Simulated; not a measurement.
# SrAs2Ag4, PBE: a self-consistent calculation at fixed positions

Program: an electronic-structure code (development build), plane waves with its own PAW datasets. The cell is a known structure type with other elements put in, at an estimated volume. It was generated, and needn't be a real material.

## Input

Lengths are in Å, energies in eV and positions fractional. Keys for the starting density, mixing and convergence are left out.

```yaml
crystal:
  lattice:
    - [2.243144, 3.885234, 0.0]
    - [-2.243144, 3.885234, 0.0]
    - [0.0, -2.590156, 8.344228]
  atoms:
    - { symbol: Sr, position: [0.0, 0.0, 0.0] }
    - { symbol: As, position: [0.2474, 0.2474, 0.7422] }
    - { symbol: As, position: [0.7526, 0.7526, 0.2578] }
    - { symbol: Ag, position: [0.1434, 0.1434, 0.4302] }
    - { symbol: Ag, position: [0.8566, 0.8566, 0.5698] }
    - { symbol: Ag, position: [0.4385, 0.4385, 0.3155] }
    - { symbol: Ag, position: [0.5615, 0.5615, 0.6845] }
kpoints:
  mp_grid: { grid: [5, 5, 2], shift: [0.5, 0.5, 0.0] }
magnetization:
  spin_polarized: false
scf:
  occupations: { method: fermi_dirac }
  lower_state_search: "off"
hamiltonian:
  pseudopotentials: { kind: paw }
  xc: pbe
basis:
  ecutwfc: 420
```

## Result

- Free energy: -43620.4944 eV per cell, -6231.4992 eV per atom (its zero depends on the PAW datasets)
- Energy extrapolated to zero smearing: -43620.4770 eV per cell
- Valence electrons: 116
- k-points at the start of the run: 18
- Spin: not polarised

Electrons near each atom are the smooth valence density's integral over a sphere (radii in Å: Sr 1.40, As 1.40, Ag 1.40). The spheres may overlap, only waves up to 11 Å⁻¹ are summed, and the values aren't ionic charges.

| Atom | Electrons |
|---|---|
| Sr 1 | 7.98 |
| As 2 | 14.12 |
| As 3 | 14.12 |
| Ag 4 | 18.18 |
| Ag 5 | 18.18 |
| Ag 6 | 18.21 |
| Ag 7 | 18.21 |

Long-wave Fourier components of the smooth valence density, as its integral over the cell times exp(-iG·r), in electrons:

| h k l | d, Å | Re | Im |
|---|---|---|---|
| 0 0 1 | 8.344 | -39.4 | 0.00 |
| 0 0 2 | 4.172 | -18.9 | 0.00 |
| 1 0 0 | 3.839 | -2.68 | 0.00 |
| 0 1 0 | 3.839 | -2.68 | 0.00 |
| 1 1 -1 | 3.839 | -2.68 | 0.00 |
| 1 0 -1 | 3.711 | -3.06 | 0.00 |
| 0 1 -1 | 3.711 | -3.06 | 0.00 |
| 1 1 0 | 3.711 | -3.04 | 0.00 |
| 1 0 1 | 3.301 | 3.00 | 0.00 |
| 0 1 1 | 3.301 | 3.00 | 0.00 |
| 1 1 -2 | 3.301 | 2.98 | 0.00 |
| 0 1 -2 | 3.069 | 10.1 | 0.00 |
| 1 0 -2 | 3.069 | 10.1 | 0.00 |
| 1 1 1 | 3.069 | 10.1 | 0.00 |

This state isn't known to be the ground state.
